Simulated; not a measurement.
# MnN2Cl2, a composed functional: a self-consistent calculation at fixed positions

Program: an electronic-structure code (development build), plane waves with its own PAW datasets. The cell is a known structure type with other elements put in, at an estimated volume. It was generated, and needn't be a real material.

## Input

Lengths are in Å, energies in eV and positions fractional. Keys for the starting density, mixing and convergence are left out.

```yaml
crystal:
  lattice:
    - [3.913611, 3.966614, 0.0]
    - [3.913611, -3.966614, 0.0]
    - [0.0, 0.0, -3.78946]
  atoms:
    - { symbol: Mn, position: [0.0, 0.0, 0.0], spin: 4.5 }
    - { symbol: "N", position: [0.25, 0.75, 0.0], spin: 0.0 }
    - { symbol: "N", position: [0.75, 0.25, 0.0], spin: 0.0 }
    - { symbol: Cl, position: [0.226, 0.226, 0.5], spin: 0.0 }
    - { symbol: Cl, position: [0.774, 0.774, 0.5], spin: 0.0 }
kpoints:
  mp_grid: { grid: [3, 3, 5], shift: [0, 0, 0] }
magnetization:
  spin_polarized: true
scf:
  occupations: { method: gaussian, width: 0.2018 }
hamiltonian:
  pseudopotentials: { kind: paw }
  xc:
    exchange: pbe
    correlation: pbe
    exx: { coeff: 0.24, omega: 0.178 }
basis:
  ecutwfc: 420
```

## Result

- Free energy: -6821.2300 eV per cell, -1364.2460 eV per atom (its zero depends on the PAW datasets)
- Energy extrapolated to zero smearing: -6821.2300 eV per cell
- Valence electrons: 39
- k-points at the start of the run: 12
- Spin: collinear
- Total spin moment of the cell: about -1.0 μB

Electrons near each atom are the smooth valence density's integral over a sphere (radii in Å: Mn 1.40, N 1.02, Cl 1.28). The spheres may overlap, only waves up to 11 Å⁻¹ are summed, and the values aren't ionic charges. The spin moments are the program's own, from other spheres that don't overlap.

| Atom | Electrons | Spin moment, μB |
|---|---|---|
| Mn 1 | 14.18 | 3.67 |
| N 2 | 4.18 | -1.94 |
| N 3 | 4.18 | -1.94 |
| Cl 4 | 6.18 | -0.08 |
| Cl 5 | 6.18 | -0.08 |

Long-wave Fourier components of the smooth valence density, as its integral over the cell times exp(-iG·r), in electrons:

| h k l | d, Å | Re | Im |
|---|---|---|---|
| 0 1 0 | 5.572 | 14.7 | 0.00 |
| 1 0 0 | 5.572 | 14.7 | 0.00 |
| 1 -1 0 | 3.967 | 13.5 | 0.00 |
| 1 1 0 | 3.914 | 10.2 | 0.00 |
| 0 0 1 | 3.789 | 9.63 | 0.00 |
| 0 1 1 | 3.133 | 9.35 | 0.00 |
| 0 1 -1 | 3.133 | 9.35 | 0.00 |
| 1 0 1 | 3.133 | 9.35 | 0.00 |
| 1 0 -1 | 3.133 | 9.35 | 0.00 |
| 0 2 0 | 2.786 | -2.00 | 0.00 |
| 2 0 0 | 2.786 | -2.00 | 0.00 |
| 1 -1 1 | 2.740 | -2.19 | 0.00 |
| 1 -1 -1 | 2.740 | -2.19 | 0.00 |
| 1 1 1 | 2.722 | 21.3 | 0.00 |

This state isn't known to be the ground state.
